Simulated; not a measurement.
# KCuF3, B3LYP5: a self-consistent calculation at fixed positions

Program: an electronic-structure code (development build), plane waves with its own PAW datasets. The cell is a known structure type with other elements put in, at an estimated volume. It was generated, and needn't be a real material.

## Input

Lengths are in Å, energies in eV and positions fractional. Keys for the starting density, mixing and convergence are left out.

```yaml
crystal:
  lattice:
    - [4.098507, 0.0, 0.0]
    - [0.0, 4.098507, 0.0]
    - [0.0, 0.0, 4.098507]
  atoms:
    - { symbol: K, position: [0.0, 0.0, 0.0] }
    - { symbol: Cu, position: [0.5, 0.5, 0.5], spin: 1.0 }
    - { symbol: F, position: [0.5, 0.5, 0.0] }
    - { symbol: F, position: [0.0, 0.5, 0.5] }
    - { symbol: F, position: [0.5, 0.0, 0.5] }
kpoints:
  mp_grid: { grid: [5, 5, 5], shift: [0, 0, 0] }
magnetization:
  spin_polarized: true
scf:
  occupations: { method: fermi_dirac }
hamiltonian:
  pseudopotentials: { kind: paw }
  xc: b3lyp5
basis:
  ecutwfc: 420
```

## Result

- Free energy: -10603.5554 eV per cell, -2120.7111 eV per atom (its zero depends on the PAW datasets)
- Energy extrapolated to zero smearing: -10603.5554 eV per cell
- Valence electrons: 49
- k-points at the start of the run: 10
- Spin: collinear
- Total spin moment of the cell: about 1.0 μB

Electrons near each atom are the smooth valence density's integral over a sphere (radii in Å: K 1.40, Cu 1.40, F 0.96). The spheres may overlap, only waves up to 11 Å⁻¹ are summed, and the values aren't ionic charges. The spin moments are the program's own, from other spheres that don't overlap.

| Atom | Electrons | Spin moment, μB |
|---|---|---|
| K 1 | 7.80 | 0.00 |
| Cu 2 | 18.43 | 0.86 |
| F 3 | 6.72 | 0.08 |
| F 4 | 6.74 | 0.02 |
| F 5 | 6.74 | 0.02 |

Long-wave Fourier components of the smooth valence density, as the integral over the cell of the density times exp(-iG·r), in electrons:

| h k l | d, Å | Re | Im |
|---|---|---|---|
| 0 0 1 | 4.098 | -16.0 | 0.00 |
| 0 1 0 | 4.098 | -15.8 | 0.00 |
| 1 0 0 | 4.098 | -15.8 | 0.00 |
| 0 1 1 | 2.898 | 13.6 | 0.00 |
| 0 1 -1 | 2.898 | 13.6 | 0.00 |
| 1 0 1 | 2.898 | 13.6 | 0.00 |
| 1 0 -1 | 2.898 | 13.6 | 0.00 |
| 1 1 0 | 2.898 | 13.5 | 0.00 |
| 1 -1 0 | 2.898 | 13.5 | 0.00 |
| 1 1 1 | 2.366 | 5.27 | 0.00 |
| 1 1 -1 | 2.366 | 5.27 | 0.00 |
| 1 -1 1 | 2.366 | 5.27 | 0.00 |
| 1 -1 -1 | 2.366 | 5.27 | 0.00 |
| 0 0 2 | 2.049 | 27.2 | 0.00 |

A later search on this cell and these settings reached a state 17 meV per atom lower, so the state above isn't the ground state.
